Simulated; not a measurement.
# YbClO4, r2SCAN with spin-orbit coupling: a self-consistent calculation at fixed positions

Program: an electronic-structure code (development build), plane waves with its own PAW datasets. The cell is a known structure type with other elements put in, at an estimated volume. It was generated, and needn't be a real material.

## Input

Lengths are in Å, energies in eV and positions fractional. Keys for the starting density, mixing and convergence are left out.

```yaml
crystal:
  lattice:
    - [0.0, 3.48769, 3.48769]
    - [3.48769, 0.0, 3.48769]
    - [3.48769, 3.48769, 0.0]
  atoms:
    - { symbol: Yb, position: [0.5, 0.5, 0.5], spin: 1, spin_axis: [0.70711, 0.70711, 0.0] }
    - { symbol: Cl, position: [0.0, 0.0, 0.0] }
    - { symbol: O, position: [0.127, 0.127, 0.127] }
    - { symbol: O, position: [0.619, 0.127, 0.127] }
    - { symbol: O, position: [0.127, 0.127, 0.619] }
    - { symbol: O, position: [0.127, 0.619, 0.127] }
kpoints:
  mp_grid: { grid: [5, 5, 5], shift: [0.0, 0.0, 0.0] }
magnetization:
  noncollinear: true
  spin_orbit: true
scf:
  occupations: { method: methfessel_paxton, width: 0.2315 }
hamiltonian:
  pseudopotentials: { kind: paw_fr }
  xc: r2scan
total_charge: 1
basis:
  ecutwfc: 500
```

## Result

- Free energy: -17140.8280 eV per cell, -2856.8047 eV per atom (its zero depends on the PAW datasets)
- Energy extrapolated to zero smearing: -17140.8382 eV per cell
- Valence electrons: 54
- k-points at the start of the run: 45
- Spin: spinor wavefunctions
- Total spin moment of the cell: about (0.1, 0.1, 0.0) μB

Electrons near each atom are the smooth valence density's integral over a sphere (radii in Å: Yb 1.40, Cl 1.28, O 0.95). The spheres may overlap, only waves up to 11 Å⁻¹ are summed, and the values aren't ionic charges. The spin moments are the program's own, under a smooth weight round each atom that overlaps its neighbours', so an atom can show some of a neighbour's spin and they needn't add up to the total.

| Atom | Electrons | Spin moment (x, y, z), μB |
|---|---|---|
| Yb 1 | 21.75 | 0.12, 0.12, 0.00 |
| Cl 2 | 9.27 | 0.00, 0.00, 0.00 |
| O 3 | 5.78 | 0.00, 0.00, 0.00 |
| O 4 | 5.78 | 0.00, 0.00, 0.00 |
| O 5 | 5.78 | 0.00, 0.00, 0.00 |
| O 6 | 5.78 | 0.00, 0.00, 0.00 |

Long-wave Fourier components of the smooth valence density, as its integral over the cell times exp(-iG·r), in electrons:

| h k l | d, Å | Re | Im |
|---|---|---|---|
| 0 0 1 | 4.027 | -7.72 | -7.49 |
| 0 1 0 | 4.027 | -7.72 | -7.49 |
| 1 0 0 | 4.027 | -7.72 | -7.49 |
| 1 1 1 | 4.027 | -7.72 | 7.49 |
| 0 1 1 | 3.488 | 21.0 | 0.00 |
| 1 0 1 | 3.488 | 21.0 | 0.00 |
| 1 1 0 | 3.488 | 21.0 | 0.00 |
| 0 1 -1 | 2.466 | 16.5 | 0.00 |
| 1 0 -1 | 2.466 | 16.5 | 0.00 |
| 1 1 2 | 2.466 | 16.5 | 0.00 |
| 1 -1 0 | 2.466 | 16.5 | 0.00 |
| 1 2 1 | 2.466 | 16.5 | 0.00 |
| 2 1 1 | 2.466 | 16.5 | 0.00 |
| 0 1 2 | 2.103 | -15.8 | -4.59 |

This state isn't known to be the ground state.
